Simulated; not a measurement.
# Ag2Cd4Ga2S8, r2SCAN: a self-consistent calculation at fixed positions

Program: an electronic-structure code (development build), plane waves with its own PAW datasets. The cell matches entry 2205826 of the Crystallography Open Database, at 1.009 times its volume per atom.

## Input

Lengths are in Å, energies in eV and positions fractional. Keys for the starting density, mixing and convergence are left out.

```yaml
crystal:
  lattice:
    - [8.164844, 0.0, 0.0]
    - [0.0, 6.961007, 0.0]
    - [0.0, 0.0, 6.621954]
  atoms:
    - { symbol: Ag, position: [0.0, 0.33896, 0.50805] }
    - { symbol: Ag, position: [0.5, 0.66104, 0.00805] }
    - { symbol: Cd, position: [0.25226, 0.82638, 0.51089] }
    - { symbol: Cd, position: [0.24774, 0.17362, 0.01089] }
    - { symbol: Cd, position: [0.74774, 0.82638, 0.51089] }
    - { symbol: Cd, position: [0.75226, 0.17362, 0.01089] }
    - { symbol: Ga, position: [0.5, 0.32571, 0.50781] }
    - { symbol: Ga, position: [0.0, 0.67429, 0.00781] }
    - { symbol: S, position: [0.26431, 0.1725, 0.3949] }
    - { symbol: S, position: [0.23569, 0.8275, 0.8949] }
    - { symbol: S, position: [0.73569, 0.1725, 0.3949] }
    - { symbol: S, position: [0.76431, 0.8275, 0.8949] }
    - { symbol: S, position: [0.0, 0.6778, 0.3619] }
    - { symbol: S, position: [0.5, 0.3222, 0.8619] }
    - { symbol: S, position: [0.5, 0.6394, 0.3949] }
    - { symbol: S, position: [0.0, 0.3606, 0.8949] }
kpoints:
  mp_grid: { grid: [3, 3, 3], shift: [0.0, 0.0, 0.0] }
magnetization:
  spin_polarized: false
scf:
  occupations: { method: fermi_dirac }
  lower_state_search: "off"
hamiltonian:
  pseudopotentials: { kind: paw }
  xc: r2scan
basis:
  ecutwfc: 500
```

## Result

- Free energy: -63119.1390 eV per cell, -3944.9462 eV per atom (its zero depends on the PAW datasets)
- Energy extrapolated to zero smearing: -63119.1390 eV per cell
- Valence electrons: 192
- k-points at the start of the run: 8
- Spin: not polarised

Electrons near each atom are the smooth valence density's integral over a sphere (radii in Å: Ag 1.40, Cd 1.40, Ga 1.40, S 1.32). The spheres may overlap, only waves up to 11 Å⁻¹ are summed, and the values aren't ionic charges.

| Atom | Electrons |
|---|---|
| Ag 1 | 18.05 |
| Ag 2 | 18.05 |
| Cd 3 | 18.75 |
| Cd 4 | 18.75 |
| Cd 5 | 18.75 |
| Cd 6 | 18.75 |
| Ga 7 | 12.16 |
| Ga 8 | 12.16 |
| S 9 | 5.40 |
| S 10 | 5.40 |
| S 11 | 5.40 |
| S 12 | 5.40 |
| S 13 | 5.42 |
| S 14 | 5.42 |
| S 15 | 5.41 |
| S 16 | 5.41 |

Long-wave Fourier components of the smooth valence density, as its integral over the cell times exp(-iG·r), in electrons:

| h k l | d, Å | Re | Im |
|---|---|---|---|
| 0 1 0 | 6.961 | 2.87 | 0.00 |
| 1 1 0 | 5.297 | 0.00 | -6.20 |
| 1 -1 0 | 5.297 | 0.00 | 6.20 |
| 1 0 1 | 5.143 | -6.87 | 0.13 |
| 1 0 -1 | 5.143 | -6.87 | -0.13 |
| 0 1 1 | 4.798 | -1.08 | -11.0 |
| 0 1 -1 | 4.798 | 1.08 | -11.0 |
| 1 1 1 | 4.136 | 5.73 | -0.36 |
| 1 1 -1 | 4.136 | 5.73 | 0.36 |
| 1 -1 1 | 4.136 | 5.73 | -0.36 |
| 1 -1 -1 | 4.136 | 5.73 | 0.36 |
| 2 0 0 | 4.082 | -12.2 | 0.00 |
| 2 1 0 | 3.522 | -64.4 | 0.00 |
| 2 -1 0 | 3.522 | -64.4 | 0.00 |

This state isn't known to be the ground state.
